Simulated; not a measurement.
# Cl6Si2, PBE: a self-consistent calculation at fixed positions

Program: an electronic-structure code (development build), plane waves with its own PAW datasets. The cell is a known structure type with other elements put in, at an estimated volume. It was generated, and needn't be a real material.

## Input

Lengths are in Å, energies in eV and positions fractional. Keys for the starting density, mixing and convergence are left out.

```yaml
crystal:
  lattice:
    - [3.143339, 5.444419, 0.0]
    - [-3.143339, 5.444419, 0.0]
    - [0.0, 0.0, 6.772655]
  atoms:
    - { symbol: Cl, position: [0.0455, 0.3308, 0.25] }
    - { symbol: Cl, position: [0.6692, 0.3763, 0.75] }
    - { symbol: Cl, position: [0.6237, 0.0455, 0.25] }
    - { symbol: Cl, position: [0.9545, 0.6692, 0.75] }
    - { symbol: Cl, position: [0.3308, 0.6237, 0.25] }
    - { symbol: Cl, position: [0.3763, 0.9545, 0.75] }
    - { symbol: Si, position: [0.3333, 0.3334, 0.25] }
    - { symbol: Si, position: [0.6666, 0.6667, 0.75] }
kpoints:
  mp_grid: { grid: [4, 4, 3], shift: [0.0, 0.0, 0.5] }
magnetization:
  spin_polarized: false
scf:
  occupations: { method: fermi_dirac, width: 0.0199 }
  lower_state_search: "off"
hamiltonian:
  pseudopotentials: { kind: paw }
  xc: pbe
basis:
  ecutwfc: 420
```

## Result

- Free energy: -7748.4415 eV per cell, -968.5552 eV per atom (its zero depends on the PAW datasets)
- Energy extrapolated to zero smearing: -7748.4340 eV per cell
- Valence electrons: 50
- k-points at the start of the run: 20
- Spin: not polarised

Electrons near each atom are the smooth valence density's integral over a sphere (radii in Å: Cl 1.28, Si 1.40). The spheres may overlap, only waves up to 11 Å⁻¹ are summed, and the values aren't ionic charges.

| Atom | Electrons |
|---|---|
| Cl 1 | 6.47 |
| Cl 2 | 6.47 |
| Cl 3 | 6.47 |
| Cl 4 | 6.47 |
| Cl 5 | 6.47 |
| Cl 6 | 6.47 |
| Si 7 | 5.63 |
| Si 8 | 5.63 |

Long-wave Fourier components of the smooth valence density, as its integral over the cell times exp(-iG·r), in electrons:

| h k l | d, Å | Re | Im |
|---|---|---|---|
| 0 1 0 | 5.444 | -5.37 | 0.00 |
| 1 0 0 | 5.444 | -5.37 | 0.00 |
| 1 1 0 | 5.444 | -5.37 | 0.00 |
| 0 1 1 | 4.243 | -8.03 | 0.00 |
| 0 1 -1 | 4.243 | 8.03 | 0.00 |
| 1 0 1 | 4.243 | -8.03 | 0.00 |
| 1 0 -1 | 4.243 | 8.03 | 0.00 |
| 1 1 1 | 4.243 | 8.03 | 0.00 |
| 1 1 -1 | 4.243 | -8.03 | 0.00 |
| 0 0 2 | 3.386 | -26.8 | 0.00 |
| 1 -1 0 | 3.143 | -7.74 | 0.00 |
| 1 2 0 | 3.143 | -7.74 | 0.00 |
| 2 1 0 | 3.143 | -7.74 | 0.00 |
| 0 1 2 | 2.876 | 2.59 | 0.00 |

This state isn't known to be the ground state.
